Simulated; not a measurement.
# Nb2F11Cs4, r2SCAN: a self-consistent calculation at fixed positions

Program: an electronic-structure code (development build), plane waves with its own PAW datasets. The cell is a crystal's, with a point defect. It was generated, and needn't be a real material.

## Input

Lengths are in Å, energies in eV and positions fractional. Keys for the starting density, mixing and convergence are left out.

```yaml
crystal:
  lattice:
    - [3.117155, 5.419616, -0.093617]
    - [-3.453762, 5.529029, 4.967992]
    - [3.369404, -5.650179, 5.04785]
  atoms:
    - { symbol: Nb, position: [0.008703, 0.99573, 0.010718] }
    - { symbol: Nb, position: [0.003266, 0.504085, 0.50329] }
    - { symbol: F, position: [0.126033, 0.433552, 0.731801] }
    - { symbol: F, position: [0.139067, 0.159322, 0.032706] }
    - { symbol: F, position: [0.134274, 0.672224, 0.531951] }
    - { symbol: F, position: [0.691402, 0.166497, 0.025951] }
    - { symbol: F, position: [0.719169, 0.675477, 0.521756] }
    - { symbol: F, position: [0.876235, 0.526492, 0.262264] }
    - { symbol: F, position: [0.833763, 0.037806, 0.753934] }
    - { symbol: F, position: [0.281327, 0.321274, 0.484169] }
    - { symbol: F, position: [0.261565, 0.829095, 0.95478] }
    - { symbol: F, position: [0.841932, 0.349185, 0.455067] }
    - { symbol: F, position: [0.864463, 0.817252, 0.961013] }
    - { symbol: Cs, position: [0.323714, 0.52884, 0.171945] }
    - { symbol: Cs, position: [0.331714, 0.019355, 0.678283] }
    - { symbol: Cs, position: [0.683596, 0.973281, 0.329859] }
    - { symbol: Cs, position: [0.672968, 0.496881, 0.820573] }
kpoints:
  mp_grid: { grid: [4, 3, 3], shift: [0.5, 0.0, 0.5] }
magnetization:
  spin_polarized: false
scf:
  occupations: { method: fermi_dirac }
  lower_state_search: "off"
hamiltonian:
  pseudopotentials: { kind: paw }
  xc: r2scan
total_charge: 1
basis:
  ecutwfc: 500
```

## Result

- Free energy: -40802.4742 eV per cell, -2400.1455 eV per atom (its zero depends on the PAW datasets)
- Energy extrapolated to zero smearing: -40802.3463 eV per cell
- Valence electrons: 138
- k-points at the start of the run: 18
- Spin: not polarised

Electrons near each atom are the smooth valence density's integral over a sphere (radii in Å: Nb 1.40, F 0.96, Cs 1.40). The spheres may overlap, only waves up to 11 Å⁻¹ are summed, and the values aren't ionic charges.

| Atom | Electrons |
|---|---|
| Nb 1 | 12.56 |
| Nb 2 | 13.32 |
| F 3 | 6.79 |
| F 4 | 6.86 |
| F 5 | 6.86 |
| F 6 | 6.74 |
| F 7 | 6.81 |
| F 8 | 6.80 |
| F 9 | 6.74 |
| F 10 | 6.80 |
| F 11 | 6.82 |
| F 12 | 6.86 |
| F 13 | 6.80 |
| Cs 14 | 6.67 |
| Cs 15 | 6.67 |
| Cs 16 | 6.67 |
| Cs 17 | 6.66 |

Long-wave Fourier components of the smooth valence density, as its integral over the cell times exp(-iG·r), in electrons:

| h k l | d, Å | Re | Im |
|---|---|---|---|
| 0 1 0 | 7.558 | -6.14 | -0.24 |
| 0 0 1 | 7.539 | -1.45 | 7.28 |
| 0 1 -1 | 5.744 | 36.5 | -6.20 |
| 1 1 -1 | 5.498 | 34.0 | -1.72 |
| 1 0 0 | 5.483 | 32.8 | 5.26 |
| 1 0 -1 | 5.374 | -5.49 | -3.60 |
| 1 1 0 | 5.233 | -7.93 | 4.53 |
| 0 1 1 | 5.006 | 33.3 | 6.76 |
| 1 1 -2 | 3.927 | 1.81 | -1.50 |
| 1 -1 0 | 3.921 | -3.40 | 1.92 |
| 1 2 -1 | 3.876 | 0.96 | -7.05 |
| 1 0 1 | 3.861 | 4.22 | 1.11 |
| 0 2 0 | 3.779 | 22.7 | -1.77 |
| 0 0 2 | 3.769 | 31.8 | 0.64 |

This state isn't known to be the ground state.
